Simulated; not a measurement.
# La2Ti2O6, a composed functional: a self-consistent calculation at fixed positions

Program: an electronic-structure code (development build), plane waves with its own PAW datasets. The cell is a known structure type with other elements put in, at an estimated volume. It was generated, and needn't be a real material.

## Input

Lengths are in Å, energies in eV and positions fractional. Keys for the starting density, mixing and convergence are left out.

```yaml
crystal:
  lattice:
    - [3.9057667, 3.9057667, 0.0]
    - [0.0, 3.9057667, 3.9057667]
    - [3.9057667, 0.0, 3.9057667]
  atoms:
    - { symbol: La, position: [0.0, 0.0, 0.0] }
    - { symbol: La, position: [0.5, 0.5, 0.5] }
    - { symbol: Ti, position: [0.25, 0.25, 0.25], spin: 1.0 }
    - { symbol: Ti, position: [0.75, 0.75, 0.75], spin: 1.0 }
    - { symbol: O, position: [0.0, 0.5, 0.5] }
    - { symbol: O, position: [0.5, 0.0, 0.0] }
    - { symbol: O, position: [0.0, 0.5, 0.0] }
    - { symbol: O, position: [0.5, 0.0, 0.5] }
    - { symbol: O, position: [0.0, 0.0, 0.5] }
    - { symbol: O, position: [0.5, 0.5, 0.0] }
kpoints:
  mp_grid: { grid: [4, 4, 4], shift: [0.0, 0.0, 0.0] }
magnetization:
  spin_polarized: true
scf:
  occupations: { method: fermi_dirac }
hamiltonian:
  pseudopotentials: { kind: paw }
  xc:
    exchange: { pbe: { weight: 1.0, kappa: 1.144, mu: 0.2156 } }
    correlation: { lda: 1.0 }
basis:
  ecutwfc: 420
```

## Result

- Free energy: -21153.8178 eV per cell, -2115.3818 eV per atom (its zero depends on the PAW datasets)
- Energy extrapolated to zero smearing: -21153.7477 eV per cell
- Valence electrons: 82
- k-points at the start of the run: 8
- Spin: collinear, with every site's spin moment under 0.01 μB

Electrons near each atom are the smooth valence density's integral over a sphere (radii in Å: La 1.40, Ti 1.40, O 0.95). The spheres may overlap, only waves up to 11 Å⁻¹ are summed, and the values aren't ionic charges.

| Atom | Electrons |
|---|---|
| La 1 | 8.19 |
| La 2 | 8.19 |
| Ti 3 | 12.24 |
| Ti 4 | 12.24 |
| O 5 | 5.81 |
| O 6 | 5.81 |
| O 7 | 5.81 |
| O 8 | 5.81 |
| O 9 | 5.81 |
| O 10 | 5.81 |

Long-wave Fourier components of the smooth valence density, as the integral over the cell of the density times exp(-iG·r), in electrons:

| h k l | d, Å | Re | Im |
|---|---|---|---|
| 0 1 1 | 3.906 | -16.1 | 0.00 |
| 1 0 1 | 3.906 | -16.1 | 0.00 |
| 1 1 0 | 3.906 | -16.1 | 0.00 |
| 0 1 -1 | 2.762 | 12.0 | 0.00 |
| 1 0 -1 | 2.762 | 12.0 | 0.00 |
| 1 1 2 | 2.762 | 12.0 | 0.00 |
| 1 2 1 | 2.762 | 12.0 | 0.00 |
| 1 -1 0 | 2.762 | 12.0 | 0.00 |
| 2 1 1 | 2.762 | 12.0 | 0.00 |
| 0 0 2 | 2.255 | 14.8 | 0.00 |
| 0 2 0 | 2.255 | 14.8 | 0.00 |
| 2 0 0 | 2.255 | 14.8 | 0.00 |
| 2 2 2 | 2.255 | 14.8 | 0.00 |
| 0 2 2 | 1.953 | 29.8 | 0.00 |

This state isn't known to be the ground state.
